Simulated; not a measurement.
# Fe12Os, a composed functional: a self-consistent calculation at fixed positions

Program: an electronic-structure code (development build), plane waves with its own PAW datasets. The cell is a known structure type with other elements put in, at an estimated volume. It was generated, and needn't be a real material.

## Input

Lengths are in Å, energies in eV and positions fractional. Keys for the starting density, mixing and convergence are left out.

```yaml
crystal:
  lattice:
    - [0.0, 0.0, 4.384748]
    - [3.948851, -3.948851, 2.192374]
    - [3.948851, 3.948851, -2.192374]
  atoms:
    - { symbol: Fe, position: [0.0, 0.36, 0.36] }
    - { symbol: Fe, position: [0.36, 0.64, 0.36] }
    - { symbol: Fe, position: [0.0, 0.64, 0.64] }
    - { symbol: Fe, position: [0.64, 0.36, 0.64] }
    - { symbol: Fe, position: [0.5, 0.0, 0.5] }
    - { symbol: Fe, position: [0.5, 0.5, 0.0] }
    - { symbol: Fe, position: [0.0, 0.0, 0.5] }
    - { symbol: Fe, position: [0.0, 0.5, 0.0] }
    - { symbol: Fe, position: [0.5, 0.78, 0.78] }
    - { symbol: Fe, position: [0.28, 0.22, 0.78] }
    - { symbol: Fe, position: [0.5, 0.22, 0.22] }
    - { symbol: Fe, position: [0.72, 0.78, 0.22] }
    - { symbol: Os, position: [0.0, 0.0, 0.0] }
kpoints:
  mp_grid: { grid: [5, 3, 3], shift: [0.0, 0.5, 0.5] }
magnetization:
  spin_polarized: false
scf:
  occupations: { method: fermi_dirac }
  lower_state_search: "off"
hamiltonian:
  pseudopotentials: { kind: paw }
  xc: { exchange: rpbe, correlation: lda }
basis:
  ecutwfc: 420
```

## Result

- Free energy: -65634.0973 eV per cell, -5048.7767 eV per atom (its zero depends on the PAW datasets)
- Energy extrapolated to zero smearing: -65633.6414 eV per cell
- Valence electrons: 208
- k-points at the start of the run: 16
- Spin: not polarised

Electrons near each atom are the smooth valence density's integral over a sphere (radii in Å: Fe 1.40, Os 1.40). The spheres may overlap, only waves up to 11 Å⁻¹ are summed, and the values aren't ionic charges.

| Atom | Electrons |
|---|---|
| Fe 1 | 16.42 |
| Fe 2 | 16.42 |
| Fe 3 | 16.42 |
| Fe 4 | 16.42 |
| Fe 5 | 16.88 |
| Fe 6 | 16.88 |
| Fe 7 | 16.88 |
| Fe 8 | 16.88 |
| Fe 9 | 16.58 |
| Fe 10 | 16.58 |
| Fe 11 | 16.58 |
| Fe 12 | 16.58 |
| Os 13 | 14.62 |

Long-wave Fourier components of the smooth valence density, as its integral over the cell times exp(-iG·r), in electrons:

| h k l | d, Å | Re | Im |
|---|---|---|---|
| 0 0 1 | 5.585 | -12.5 | 0.00 |
| 0 1 0 | 5.585 | -12.5 | 0.00 |
| 0 1 -1 | 3.949 | -17.8 | 0.00 |
| 0 1 1 | 3.949 | -17.8 | 0.00 |
| 1 0 0 | 3.833 | -10.2 | 0.00 |
| 1 0 -1 | 3.833 | -10.2 | 0.00 |
| 1 1 0 | 3.833 | -10.2 | 0.00 |
| 1 1 -1 | 3.833 | -10.2 | 0.00 |
| 0 0 2 | 2.792 | 3.26 | 0.00 |
| 0 2 0 | 2.792 | 3.26 | 0.00 |
| 1 0 1 | 2.751 | 6.48 | 0.00 |
| 1 0 -2 | 2.751 | 6.48 | 0.00 |
| 1 1 -2 | 2.751 | 6.48 | 0.00 |
| 1 -1 0 | 2.751 | 6.48 | 0.00 |

This state isn't known to be the ground state.
